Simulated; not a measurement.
# SbRhMg, a composed functional: a self-consistent calculation at fixed positions

Program: an electronic-structure code (development build), plane waves with its own PAW datasets. The cell is a known structure type with other elements put in, then strained and with its atoms displaced. It was generated, and needn't be a real material.

## Input

Lengths are in Å, energies in eV and positions fractional. Keys for the starting density, mixing and convergence are left out.

```yaml
crystal:
  lattice:
    - [-0.031449, 3.210845, 3.177371]
    - [3.149916, -0.00481, 3.150731]
    - [3.100543, 3.134832, 0.044564]
  atoms:
    - { symbol: Sb, position: [0.960221, 0.022909, 0.001972] }
    - { symbol: Rh, position: [0.198116, 0.322519, 0.227563] }
    - { symbol: Mg, position: [0.471561, 0.435296, 0.53898] }
kpoints:
  mp_grid: { grid: [3, 3, 3], shift: [0, 0, 0] }
magnetization:
  spin_polarized: false
scf:
  occupations: { method: fermi_dirac }
hamiltonian:
  pseudopotentials: { kind: paw }
  xc: { exchange: pbesol, correlation: pbesol, exx: { coeff: 0.445 } }
basis:
  ecutwfc: 420
```

## Result

The hybrid ran on the mesh above. Its free energy and density were then corrected to a 5×5×5 mesh, by adding the change that a PBEsol run showed between the two meshes.

- Free energy: -14746.6913 eV per cell, -4915.5638 eV per atom (its zero depends on the PAW datasets)
- Valence electrons: 42
- k-points at the start of the run: 14
- Spin: not polarised

Electrons near each atom are the smooth valence density's integral over a sphere (radii in Å: Sb 1.40, Rh 1.40, Mg 1.40). The spheres may overlap, only waves up to 11 Å⁻¹ are summed, and the values aren't ionic charges.

| Atom | Electrons |
|---|---|
| Sb 1 | 13.13 |
| Rh 2 | 16.51 |
| Mg 3 | 9.09 |

Long-wave Fourier components of the smooth valence density, as its integral over the cell times exp(-iG·r), in electrons:

| h k l | d, Å | Re | Im |
|---|---|---|---|
| 1 0 0 | 3.691 | 6.42 | -10.7 |
| 0 1 0 | 3.650 | -2.49 | -15.7 |
| 1 1 1 | 3.643 | 2.83 | 10.8 |
| 0 0 1 | 3.575 | 4.46 | -10.4 |
| 1 0 1 | 3.174 | 6.13 | -3.43 |
| 1 1 0 | 3.141 | 3.98 | 6.46 |
| 0 1 1 | 3.140 | 5.49 | 3.25 |
| 1 -1 0 | 2.261 | 17.9 | 6.77 |
| 2 1 1 | 2.258 | 19.1 | 7.92 |
| 1 2 1 | 2.228 | 18.1 | 0.51 |
| 1 0 -1 | 2.214 | 19.4 | 5.63 |
| 0 1 -1 | 2.208 | 17.7 | -1.48 |
| 1 1 2 | 2.204 | 20.1 | 2.25 |
| 2 0 1 | 1.935 | -5.15 | 6.36 |

This state isn't known to be the ground state.
